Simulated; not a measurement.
# PbTiO3, a composed functional: a self-consistent calculation at fixed positions

Program: an electronic-structure code (development build), plane waves with its own PAW datasets. The cell is strained, with displaced atoms. It was generated, and needn't be a real material.

## Input

Lengths are in Å, energies in eV and positions fractional. Keys for the starting density, mixing and convergence are left out.

```yaml
crystal:
  lattice:
    - [3.997627, -0.013817, 0.02884]
    - [-0.013817, 3.990667, 0.001848]
    - [0.02884, 0.001848, 3.966788]
  atoms:
    - { symbol: Pb, position: [0.033893, 0.006491, 0.034181] }
    - { symbol: Ti, position: [0.41077, 0.464859, 0.507255], spin: 1.0 }
    - { symbol: O, position: [0.984021, 0.438177, 0.448573] }
    - { symbol: O, position: [0.558445, 0.000281, 0.47817] }
    - { symbol: O, position: [0.553931, 0.474461, 0.997076] }
kpoints:
  mp_grid: { grid: [3, 3, 3], shift: [0, 0, 0] }
magnetization:
  spin_polarized: true
scf:
  occupations: { method: fermi_dirac, width: 0.0332 }
hamiltonian:
  pseudopotentials: { kind: paw }
  xc: { preset: r2scan0, exx: 0.35 }
basis:
  ecutwfc: 500
```

## Result

The hybrid ran on the mesh above. Its free energy and density were then corrected to a 5×5×5 mesh, by adding the change that an r2SCAN run showed between the two meshes.

- Free energy: -16126.7860 eV per cell, -3225.3572 eV per atom (its zero depends on the PAW datasets)
- Valence electrons: 44
- k-points at the start of the run: 14
- Spin: collinear, with every site's spin moment under 0.01 μB

Electrons near each atom are the smooth valence density's integral over a sphere (radii in Å: Pb 1.40, Ti 1.40, O 0.95). The spheres may overlap, only waves up to 11 Å⁻¹ are summed, and the values aren't ionic charges.

| Atom | Electrons |
|---|---|
| Pb 1 | 11.78 |
| Ti 2 | 11.77 |
| O 3 | 5.82 |
| O 4 | 5.71 |
| O 5 | 5.71 |

Long-wave Fourier components of the smooth valence density, as the integral over the cell of the density times exp(-iG·r), in electrons:

| h k l | d, Å | Re | Im |
|---|---|---|---|
| 1 0 0 | 3.997 | -2.70 | -2.40 |
| 0 1 0 | 3.991 | -3.62 | -5.04 |
| 0 0 1 | 3.966 | -4.13 | -3.82 |
| 1 0 1 | 2.836 | 8.32 | -0.96 |
| 1 -1 0 | 2.834 | 8.83 | 1.72 |
| 0 1 1 | 2.815 | 8.03 | 0.98 |
| 1 1 0 | 2.814 | 7.83 | 1.79 |
| 0 1 -1 | 2.812 | 9.04 | 3.26 |
| 1 0 -1 | 2.795 | 7.93 | 4.17 |
| 1 -1 1 | 2.316 | 10.2 | -6.12 |
| 1 1 1 | 2.307 | 10.5 | -4.98 |
| 1 -1 -1 | 2.296 | 9.53 | -7.57 |
| 1 1 -1 | 2.284 | 11.9 | -6.22 |
| 2 0 0 | 1.999 | 13.6 | -0.96 |

This state isn't known to be the ground state. A hybrid can settle in a wrong state on a partly filled d or f shell, so these values are doubtful.
